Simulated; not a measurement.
# RhMn3C, PBE: a self-consistent calculation at fixed positions

Program: an electronic-structure code (development build), plane waves with its own PAW datasets. The cell is a known structure type with other elements put in, then strained and with its atoms displaced. It was generated, and needn't be a real material.

## Input

Lengths are in Å, energies in eV and positions fractional. Keys for the starting density, mixing and convergence are left out.

```yaml
crystal:
  lattice:
    - [3.843102, 0.001149, 0.020255]
    - [0.001149, 3.785323, 0.006419]
    - [0.020255, 0.006419, 3.817624]
  atoms:
    - { symbol: Rh, position: [0.015024, 0.01461, 0.004311] }
    - { symbol: Mn, position: [0.009232, 0.493592, 0.491249] }
    - { symbol: Mn, position: [0.506529, 0.998652, 0.500732] }
    - { symbol: Mn, position: [0.515076, 0.488702, 0.996381] }
    - { symbol: C, position: [0.5128, 0.518309, 0.531671] }
kpoints:
  mp_grid: { grid: [5, 5, 5], shift: [0.5, 0.5, 0.5] }
magnetization:
  spin_polarized: false
scf:
  occupations: { method: fermi_dirac }
  lower_state_search: "off"
hamiltonian:
  pseudopotentials: { kind: paw }
  xc: pbe
basis:
  ecutwfc: 420
```

## Result

- Free energy: -18349.8817 eV per cell, -3669.9763 eV per atom (its zero depends on the PAW datasets)
- Energy extrapolated to zero smearing: -18349.7617 eV per cell
- Valence electrons: 66
- k-points at the start of the run: 63
- Spin: not polarised

Electrons near each atom are the smooth valence density's integral over a sphere (radii in Å: Rh 1.40, Mn 1.40, C 1.06). The spheres may overlap, only waves up to 11 Å⁻¹ are summed, and the values aren't ionic charges.

| Atom | Electrons |
|---|---|
| Rh 1 | 16.30 |
| Mn 2 | 15.22 |
| Mn 3 | 15.32 |
| Mn 4 | 15.33 |
| C 5 | 4.43 |

Long-wave Fourier components of the smooth valence density, as its integral over the cell times exp(-iG·r), in electrons:

| h k l | d, Å | Re | Im |
|---|---|---|---|
| 1 0 0 | 3.843 | -2.04 | -0.04 |
| 0 0 1 | 3.817 | -1.96 | -0.09 |
| 0 1 0 | 3.785 | -2.02 | -2.04 |
| 1 0 1 | 2.723 | 1.98 | -1.52 |
| 1 1 0 | 2.697 | 1.86 | -1.97 |
| 1 -1 0 | 2.696 | 1.99 | -0.11 |
| 1 0 -1 | 2.694 | 2.15 | 1.50 |
| 0 1 1 | 2.692 | 1.88 | -1.86 |
| 0 1 -1 | 2.683 | 2.02 | -1.18 |
| 1 1 1 | 2.213 | 30.7 | -0.99 |
| 1 -1 1 | 2.207 | 30.6 | -1.93 |
| 1 -1 -1 | 2.197 | 30.3 | -3.34 |
| 1 1 -1 | 2.193 | 30.3 | -2.41 |
| 2 0 0 | 1.921 | 28.4 | -4.10 |

This state isn't known to be the ground state.
